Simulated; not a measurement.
# Se4TiZrLa2S2F2, a composed functional: a self-consistent calculation at fixed positions

Program: an electronic-structure code (development build), plane waves with its own PAW datasets. The cell is a stack of two films. It was generated, and needn't be a real material.

## Input

Lengths are in Å, energies in eV and positions fractional. Keys for the starting density, mixing and convergence are left out.

```yaml
crystal:
  lattice:
    - [3.871775, 0.000224, -0.007884]
    - [-0.000294, -5.101024, 0.027481]
    - [-0.028165, -0.074643, 13.781354]
  atoms:
    - { symbol: Se, position: [0.1469, 0.382333, 0.132965] }
    - { symbol: Se, position: [0.121987, 0.851704, 0.29326] }
    - { symbol: Ti, position: [0.087647, 0.137498, 0.492226] }
    - { symbol: Se, position: [0.672073, 0.393618, 0.369407] }
    - { symbol: Se, position: [0.609326, 0.894797, 0.057403] }
    - { symbol: Zr, position: [0.612027, 0.101032, 0.21499] }
    - { symbol: La, position: [0.832877, 0.323096, 0.844669] }
    - { symbol: La, position: [0.352905, 0.859647, 0.671536] }
    - { symbol: S, position: [0.876701, 0.304642, 0.616884] }
    - { symbol: S, position: [0.377464, 0.779434, 0.884757] }
    - { symbol: F, position: [0.883459, 0.834456, 0.765094] }
    - { symbol: F, position: [0.406834, 0.35273, 0.756032] }
kpoints:
  mp_grid: { grid: [5, 4, 2], shift: [0.0, 0.0, 0.0] }
magnetization:
  spin_polarized: true
scf:
  occupations: { method: cold, width: 0.0532 }
hamiltonian:
  pseudopotentials: { kind: paw }
  xc:
    exchange: { pbe: { weight: 1.0, kappa: 0.976, mu: 0.2503 } }
    correlation: pbesol
basis:
  ecutwfc: 420
```

## Result

- Free energy: -44754.4824 eV per cell, -3729.5402 eV per atom (its zero depends on the PAW datasets)
- Energy extrapolated to zero smearing: -44754.4826 eV per cell
- Valence electrons: 136
- k-points at the start of the run: 22
- Spin: collinear
- Total spin moment of the cell: about -1.9 μB

Electrons near each atom are the smooth valence density's integral over a sphere (radii in Å: Se 1.40, Ti 1.40, Zr 1.40, La 1.40, S 1.32, F 0.96). The spheres may overlap, only waves up to 11 Å⁻¹ are summed, and the values aren't ionic charges. The spin moments are the program's own, from other spheres that don't overlap.

| Atom | Electrons | Spin moment, μB |
|---|---|---|
| Se 1 | 14.97 | -0.06 |
| Se 2 | 15.14 | 0.03 |
| Ti 3 | 10.94 | -0.81 |
| Se 4 | 14.98 | 0.07 |
| Se 5 | 14.99 | 0.04 |
| Zr 6 | 10.30 | 0.01 |
| La 7 | 8.26 | -0.01 |
| La 8 | 8.30 | -0.13 |
| S 9 | 5.57 | 0.02 |
| S 10 | 5.33 | 0.08 |
| F 11 | 6.77 | 0.00 |
| F 12 | 6.81 | 0.00 |

Long-wave Fourier components of the smooth valence density, as its integral over the cell times exp(-iG·r), in electrons:

| h k l | d, Å | Re | Im |
|---|---|---|---|
| 0 0 1 | 13.781 | 3.05 | -16.4 |
| 0 0 2 | 6.890 | -22.7 | -2.80 |
| 0 1 0 | 5.101 | 11.9 | -11.2 |
| 0 1 1 | 4.801 | -3.32 | 8.19 |
| 0 1 -1 | 4.767 | 6.84 | 14.5 |
| 0 0 3 | 4.594 | -1.09 | -18.2 |
| 0 1 2 | 4.121 | 0.49 | -13.8 |
| 0 1 -2 | 4.079 | 3.70 | 4.18 |
| 1 0 0 | 3.872 | 1.52 | 1.78 |
| 1 0 -1 | 3.731 | -10.1 | 4.78 |
| 1 0 1 | 3.724 | -12.5 | -0.32 |
| 0 0 4 | 3.445 | -4.98 | -16.7 |
| 0 1 3 | 3.432 | -1.06 | 33.8 |
| 0 1 -3 | 3.395 | 10.5 | 12.0 |

This state isn't known to be the ground state.
